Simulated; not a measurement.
# Ni4Be2, r2SCAN: a self-consistent calculation at fixed positions

Program: an electronic-structure code (development build), plane waves with its own PAW datasets. The cell is a known structure type with other elements put in, at an estimated volume. It was generated, and needn't be a real material.

## Input

Lengths are in Å, energies in eV and positions fractional. Keys for the starting density, mixing and convergence are left out.

```yaml
crystal:
  lattice:
    - [0.0, 3.011993, 3.011993]
    - [3.011993, 0.0, 3.011993]
    - [3.011993, 3.011993, 0.0]
  atoms:
    - { symbol: Ni, position: [0.625, 0.625, 0.625] }
    - { symbol: Ni, position: [0.125, 0.625, 0.625] }
    - { symbol: Ni, position: [0.625, 0.625, 0.125] }
    - { symbol: Ni, position: [0.625, 0.125, 0.625] }
    - { symbol: Be, position: [0.0, 0.0, 0.0] }
    - { symbol: Be, position: [0.25, 0.25, 0.25] }
kpoints:
  mp_grid: { grid: [5, 5, 5], shift: [0.0, 0.0, 0.0] }
magnetization:
  spin_polarized: false
scf:
  occupations: { method: fermi_dirac }
  lower_state_search: "off"
hamiltonian:
  pseudopotentials: { kind: paw }
  xc: r2scan
basis:
  ecutwfc: 500
```

## Result

- Free energy: -23565.1767 eV per cell, -3927.5294 eV per atom (its zero depends on the PAW datasets)
- Energy extrapolated to zero smearing: -23565.0670 eV per cell
- Valence electrons: 76
- k-points at the start of the run: 10
- Spin: not polarised

Electrons near each atom are the smooth valence density's integral over a sphere (radii in Å: Ni 1.38, Be 1.31). The spheres may overlap, only waves up to 11 Å⁻¹ are summed, and the values aren't ionic charges.

| Atom | Electrons |
|---|---|
| Ni 1 | 19.14 |
| Ni 2 | 19.14 |
| Ni 3 | 19.14 |
| Ni 4 | 19.14 |
| Be 5 | 2.04 |
| Be 6 | 2.04 |

Long-wave Fourier components of the smooth valence density, as its integral over the cell times exp(-iG·r), in electrons:

| h k l | d, Å | Re | Im |
|---|---|---|---|
| 0 1 0 | 3.478 | -19.8 | 19.8 |
| 1 0 0 | 3.478 | -19.8 | 19.8 |
| 1 1 1 | 3.478 | -19.8 | -19.8 |
| 0 0 1 | 3.478 | -19.8 | 19.8 |
| 1 2 1 | 2.130 | 0.14 | 0.00 |
| 2 1 1 | 2.130 | 0.14 | 0.00 |
| 0 1 -1 | 2.130 | 0.14 | 0.00 |
| 1 0 -1 | 2.130 | 0.14 | 0.00 |
| 1 1 2 | 2.130 | 0.14 | 0.00 |
| 1 -1 0 | 2.130 | 0.14 | 0.00 |
| 0 2 1 | 1.816 | 13.5 | 13.5 |
| 1 2 2 | 1.816 | 13.5 | -13.5 |
| 2 0 1 | 1.816 | 13.5 | 13.5 |
| 2 1 2 | 1.816 | 13.5 | -13.5 |

This state isn't known to be the ground state.
